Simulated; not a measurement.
# Ge2Fe4O7, r2SCAN +U: a self-consistent calculation at fixed positions

Program: an electronic-structure code (development build), plane waves with its own PAW datasets. The cell is a crystal's, with a point defect. It was generated, and needn't be a real material.

## Input

Lengths are in Å, energies in eV and positions fractional. Keys for the starting density, mixing and convergence are left out.

```yaml
crystal:
  lattice:
    - [-0.004216, 4.112866, 4.122693]
    - [4.114867, 0.004444, 4.114034]
    - [4.119086, 4.108425, 0.000225]
  symmetry: { detect: false, time_reversal: true }
  atoms:
    - { symbol: Ge, position: [0.148259, 0.108568, 0.094679] }
    - { symbol: Ge, position: [0.888678, 0.886609, 0.868022] }
    - { symbol: Fe, position: [0.517566, 0.464968, 0.482105], spin: 4.0 }
    - { symbol: Fe, position: [0.031423, 0.541308, 0.505618], spin: 4.0 }
    - { symbol: Fe, position: [0.564649, 0.481749, 0.998924], spin: 4.0 }
    - { symbol: Fe, position: [0.474408, 0.991503, 0.469272], spin: 4.0 }
    - { symbol: O, position: [0.243309, 0.272746, 0.205035] }
    - { symbol: O, position: [0.259319, 0.747536, 0.793315] }
    - { symbol: O, position: [0.777708, 0.236494, 0.752447] }
    - { symbol: O, position: [0.796116, 0.294363, 0.1848] }
    - { symbol: O, position: [0.773917, 0.75372, 0.730419] }
    - { symbol: O, position: [0.261989, 0.768773, 0.231358] }
    - { symbol: O, position: [0.761604, 0.738053, 0.242731] }
kpoints:
  mp_grid: { grid: [4, 4, 4], shift: [0.0, 0.0, 0.0] }
magnetization:
  spin_polarized: true
scf:
  occupations: { method: fermi_dirac }
  lower_state_search: standard
hamiltonian:
  pseudopotentials: { kind: paw }
  xc: r2scan
  hubbard:
    projectors: all-electron-ortho-atomic
    sites: [{ species: Fe, l: d, u_eff: 6.88 }]
basis:
  ecutwfc: 500
```

## Result

- Free energy: -30519.9004 eV per cell, -2347.6846 eV per atom (its zero depends on the PAW datasets)
- Energy extrapolated to zero smearing: -30519.9002 eV per cell
- Valence electrons: 134
- k-points at the start of the run: 36
- Spin: collinear
- Total spin moment of the cell: about 8.0 μB

Electrons near each atom are the smooth valence density's integral over a sphere (radii in Å: Ge 1.40, Fe 1.40, O 0.95). The spheres may overlap, only waves up to 11 Å⁻¹ are summed, and the values aren't ionic charges. The spin moments are the program's own, from other spheres that don't overlap.

| Atom | Electrons | Spin moment, μB |
|---|---|---|
| Ge 1 | 15.05 | 0.01 |
| Ge 2 | 14.96 | 0.00 |
| Fe 3 | 15.36 | 3.42 |
| Fe 4 | 15.86 | 3.25 |
| Fe 5 | 16.34 | -3.13 |
| Fe 6 | 15.50 | 3.38 |
| O 7 | 5.80 | 0.02 |
| O 8 | 5.83 | 0.04 |
| O 9 | 5.91 | 0.01 |
| O 10 | 6.02 | -0.01 |
| O 11 | 5.89 | 0.03 |
| O 12 | 6.02 | 0.04 |
| O 13 | 5.84 | 0.07 |

Long-wave Fourier components of the smooth valence density, as its integral over the cell times exp(-iG·r), in electrons:

| h k l | d, Å | Re | Im |
|---|---|---|---|
| 1 0 0 | 4.758 | -7.16 | 5.02 |
| 1 1 1 | 4.752 | 9.65 | -3.04 |
| 0 0 1 | 4.752 | -3.88 | -6.42 |
| 0 1 0 | 4.745 | -10.2 | 5.35 |
| 0 1 1 | 4.119 | -2.17 | -3.45 |
| 1 1 0 | 4.118 | 6.40 | -2.63 |
| 1 0 1 | 4.108 | -3.52 | 10.5 |
| 1 0 -1 | 2.915 | 24.0 | -2.30 |
| 2 1 1 | 2.912 | -13.3 | -4.20 |
| 1 2 1 | 2.909 | -12.5 | 20.2 |
| 1 1 2 | 2.909 | -19.6 | 1.90 |
| 1 -1 0 | 2.909 | 12.1 | -12.6 |
| 0 1 -1 | 2.905 | 21.2 | -6.56 |
| 2 1 0 | 2.486 | -26.5 | 13.9 |

This state isn't known to be the ground state.
